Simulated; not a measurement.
# Co2B2Zr, r2SCAN: a self-consistent calculation at fixed positions

Program: an electronic-structure code (development build), plane waves with its own PAW datasets. The cell is a known structure type with other elements put in, then strained and with its atoms displaced. It was generated, and needn't be a real material.

## Input

Lengths are in Å, energies in eV and positions fractional. Keys for the starting density, mixing and convergence are left out.

```yaml
crystal:
  lattice:
    - [-0.005221, 3.392159, 0.003803]
    - [3.410556, -0.005221, -0.004037]
    - [1.707925, 1.688516, -4.312821]
  atoms:
    - { symbol: Co, position: [0.762828, 0.244055, 0.50437] }
    - { symbol: Co, position: [0.25774, 0.748658, 0.483369] }
    - { symbol: B, position: [0.348106, 0.351036, 0.253604] }
    - { symbol: B, position: [0.637528, 0.634423, 0.739344] }
    - { symbol: Zr, position: [0.001829, 0.996011, 0.009174] }
kpoints:
  mp_grid: { grid: [6, 6, 4], shift: [0.5, 0.0, 0.0] }
magnetization:
  spin_polarized: false
scf:
  occupations: { method: fermi_dirac }
  lower_state_search: "off"
hamiltonian:
  pseudopotentials: { kind: paw }
  xc: r2scan
basis:
  ecutwfc: 500
```

## Result

- Free energy: -14774.0321 eV per cell, -2954.8064 eV per atom (its zero depends on the PAW datasets)
- Energy extrapolated to zero smearing: -14773.9997 eV per cell
- Valence electrons: 52
- k-points at the start of the run: 72
- Spin: not polarised

Electrons near each atom are the smooth valence density's integral over a sphere (radii in Å: Co 1.39, B 1.15, Zr 1.40). The spheres may overlap, only waves up to 11 Å⁻¹ are summed, and the values aren't ionic charges.

| Atom | Electrons |
|---|---|
| Co 1 | 17.92 |
| Co 2 | 17.91 |
| B 3 | 3.30 |
| B 4 | 3.18 |
| Zr 5 | 10.26 |

Long-wave Fourier components of the smooth valence density, as its integral over the cell times exp(-iG·r), in electrons:

| h k l | d, Å | Re | Im |
|---|---|---|---|
| 0 0 1 | 4.313 | -21.1 | -1.61 |
| 0 1 1 | 3.174 | 5.38 | -0.28 |
| 0 1 0 | 3.169 | 4.79 | 0.07 |
| 1 0 0 | 3.159 | 4.85 | -0.20 |
| 1 0 1 | 3.154 | 1.81 | -0.54 |
| 1 -1 0 | 2.409 | -15.9 | 1.79 |
| 1 1 1 | 2.401 | -16.0 | 0.10 |
| 0 1 2 | 2.201 | 2.33 | -0.48 |
| 1 0 -1 | 2.196 | 5.96 | 0.09 |
| 0 1 -1 | 2.196 | 3.23 | 0.36 |
| 1 0 2 | 2.191 | 7.72 | -0.33 |
| 0 0 2 | 2.156 | 22.2 | 1.08 |
| 1 -1 -1 | 2.106 | 23.1 | -2.43 |
| 1 -1 1 | 2.100 | 23.1 | -1.30 |

This state isn't known to be the ground state.
